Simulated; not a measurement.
# VF6Cs2Tl, HSE06: a self-consistent calculation at fixed positions

Program: an electronic-structure code (development build), plane waves with its own PAW datasets. The cell is strained, with displaced atoms. It was generated, and needn't be a real material.

## Input

Lengths are in Å, energies in eV and positions fractional. Keys for the starting density, mixing and convergence are left out.

```yaml
crystal:
  lattice:
    - [-0.001044, 4.751042, 4.753367]
    - [4.68024, 0.026093, 4.72623]
    - [4.667924, 4.711589, 0.038409]
  atoms:
    - { symbol: V, position: [0.018501, 0.973832, 0.017399] }
    - { symbol: F, position: [0.782859, 0.218149, 0.228196] }
    - { symbol: F, position: [0.194149, 0.795766, 0.247009] }
    - { symbol: F, position: [0.201596, 0.783336, 0.794663] }
    - { symbol: F, position: [0.736019, 0.207631, 0.832779] }
    - { symbol: F, position: [0.231571, 0.185453, 0.788958] }
    - { symbol: F, position: [0.794576, 0.806836, 0.218601] }
    - { symbol: Cs, position: [0.237671, 0.267413, 0.269616] }
    - { symbol: Cs, position: [0.767675, 0.750824, 0.728877] }
    - { symbol: Tl, position: [0.486505, 0.519605, 0.506146] }
kpoints:
  mp_grid: { grid: [2, 2, 2], shift: [0, 0, 0] }
magnetization:
  spin_polarized: false
scf:
  occupations: { method: fermi_dirac }
hamiltonian:
  pseudopotentials: { kind: paw }
  xc: hse06
basis:
  ecutwfc: 420
```

## Result

The hybrid ran on the mesh above. Its free energy and density were then corrected to a 4×4×4 mesh, by adding the change that a PBE run showed between the two meshes.

- Free energy: -30568.0836 eV per cell, -3056.8084 eV per atom (its zero depends on the PAW datasets)
- Valence electrons: 86
- k-points at the start of the run: 8
- Spin: not polarised

Electrons near each atom are the smooth valence density's integral over a sphere (radii in Å: V 1.40, F 0.96, Cs 1.40, Tl 1.40). The spheres may overlap, only waves up to 11 Å⁻¹ are summed, and the values aren't ionic charges.

| Atom | Electrons |
|---|---|
| V 1 | 12.57 |
| F 2 | 6.71 |
| F 3 | 6.75 |
| F 4 | 6.75 |
| F 5 | 6.70 |
| F 6 | 6.73 |
| F 7 | 6.76 |
| Cs 8 | 6.69 |
| Cs 9 | 6.69 |
| Tl 10 | 11.14 |

Long-wave Fourier components of the smooth valence density, as its integral over the cell times exp(-iG·r), in electrons:

| h k l | d, Å | Re | Im |
|---|---|---|---|
| 1 0 0 | 5.458 | 9.22 | -1.70 |
| 1 1 1 | 5.456 | 9.88 | -0.45 |
| 0 1 0 | 5.417 | 11.0 | 2.98 |
| 0 0 1 | 5.397 | 7.94 | -1.91 |
| 1 1 0 | 4.720 | 23.8 | 4.82 |
| 1 0 1 | 4.718 | 22.5 | -2.99 |
| 0 1 1 | 4.675 | 22.4 | -2.88 |
| 2 1 1 | 3.360 | 14.5 | -2.28 |
| 1 2 1 | 3.325 | 15.2 | -1.31 |
| 1 -1 0 | 3.325 | 13.4 | -4.74 |
| 1 0 -1 | 3.317 | 12.8 | 5.37 |
| 1 1 2 | 3.316 | 13.4 | 0.18 |
| 0 1 -1 | 3.314 | 15.5 | -0.84 |
| 2 2 1 | 2.856 | -6.55 | 1.95 |

This state isn't known to be the ground state.
